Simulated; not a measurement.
# H4Cl4Sc2Ga2Ni4, r2SCAN: a self-consistent calculation at fixed positions

Program: an electronic-structure code (development build), plane waves with its own PAW datasets. The cell is a stack of two films. It was generated, and needn't be a real material.

## Input

Lengths are in Å, energies in eV and positions fractional. Keys for the starting density, mixing and convergence are left out.

```yaml
crystal:
  lattice:
    - [4.003112, 0.000419, 3.0e-06]
    - [1.882826, 3.456464, 0.000214]
    - [1.3e-05, 0.001194, 19.349516]
  atoms:
    - { symbol: H, position: [0.077267, 0.704146, 0.035997] }
    - { symbol: H, position: [0.519675, 0.027252, 0.178057] }
    - { symbol: H, position: [0.863582, 0.382649, 0.329425] }
    - { symbol: H, position: [0.339554, 0.712258, 0.459336] }
    - { symbol: Cl, position: [0.767849, 0.335594, 0.113456] }
    - { symbol: Cl, position: [0.281604, 0.617174, 0.243699] }
    - { symbol: Cl, position: [0.611215, 0.064916, 0.395876] }
    - { symbol: Cl, position: [0.046894, 0.386432, 0.529088] }
    - { symbol: Sc, position: [0.193627, 0.978022, 0.74149] }
    - { symbol: Sc, position: [0.492602, 0.375434, 0.935267] }
    - { symbol: Ga, position: [0.515789, 0.273324, 0.645813] }
    - { symbol: Ga, position: [0.823877, 0.570801, 0.845725] }
    - { symbol: Ni, position: [0.842915, 0.58632, 0.705925] }
    - { symbol: Ni, position: [0.188479, 0.000636, 0.892518] }
    - { symbol: Ni, position: [0.149645, 0.028178, 0.59655] }
    - { symbol: Ni, position: [0.443393, 0.329658, 0.792942] }
kpoints:
  mp_grid: { grid: [5, 5, 1], shift: [0.0, 0.5, 0.0] }
magnetization:
  spin_polarized: false
scf:
  occupations: { method: fermi_dirac }
  lower_state_search: "off"
hamiltonian:
  pseudopotentials: { kind: paw }
  xc: r2scan
basis:
  ecutwfc: 500
```

## Result

- Free energy: -39633.7065 eV per cell, -2477.1067 eV per atom (its zero depends on the PAW datasets)
- Energy extrapolated to zero smearing: -39633.5752 eV per cell
- Valence electrons: 152
- k-points at the start of the run: 13
- Spin: not polarised

Electrons near each atom are the smooth valence density's integral over a sphere (radii in Å: H 0.66, Cl 1.28, Sc 1.40, Ga 1.40, Ni 1.38). The spheres may overlap, only waves up to 11 Å⁻¹ are summed, and the values aren't ionic charges.

| Atom | Electrons |
|---|---|
| H 1 | 0.45 |
| H 2 | 0.30 |
| H 3 | 0.31 |
| H 4 | 0.36 |
| Cl 5 | 5.98 |
| Cl 6 | 5.97 |
| Cl 7 | 5.97 |
| Cl 8 | 6.61 |
| Sc 9 | 10.12 |
| Sc 10 | 9.66 |
| Ga 11 | 12.21 |
| Ga 12 | 12.55 |
| Ni 13 | 17.92 |
| Ni 14 | 17.99 |
| Ni 15 | 18.27 |
| Ni 16 | 17.93 |

Long-wave Fourier components of the smooth valence density, as its integral over the cell times exp(-iG·r), in electrons:

| h k l | d, Å | Re | Im |
|---|---|---|---|
| 0 0 1 | 19.349 | 1.16 | 75.0 |
| 0 0 2 | 9.675 | -28.0 | 3.51 |
| 0 0 3 | 6.450 | -5.60 | 12.6 |
| 0 0 4 | 4.837 | -21.9 | 3.44 |
| 0 0 5 | 3.870 | -4.12 | -1.00 |
| 1 0 0 | 3.515 | -0.85 | -14.3 |
| 1 0 -1 | 3.459 | -15.0 | -0.96 |
| 1 0 1 | 3.458 | 0.57 | 2.47 |
| 0 1 0 | 3.456 | -3.57 | -21.6 |
| 1 1 0 | 3.412 | 4.59 | -13.9 |
| 0 1 1 | 3.402 | 2.44 | -1.44 |
| 0 1 -1 | 3.402 | -20.6 | 5.34 |
| 1 1 1 | 3.361 | 21.1 | -7.85 |
| 1 1 -1 | 3.361 | -4.17 | 7.24 |

This state isn't known to be the ground state.
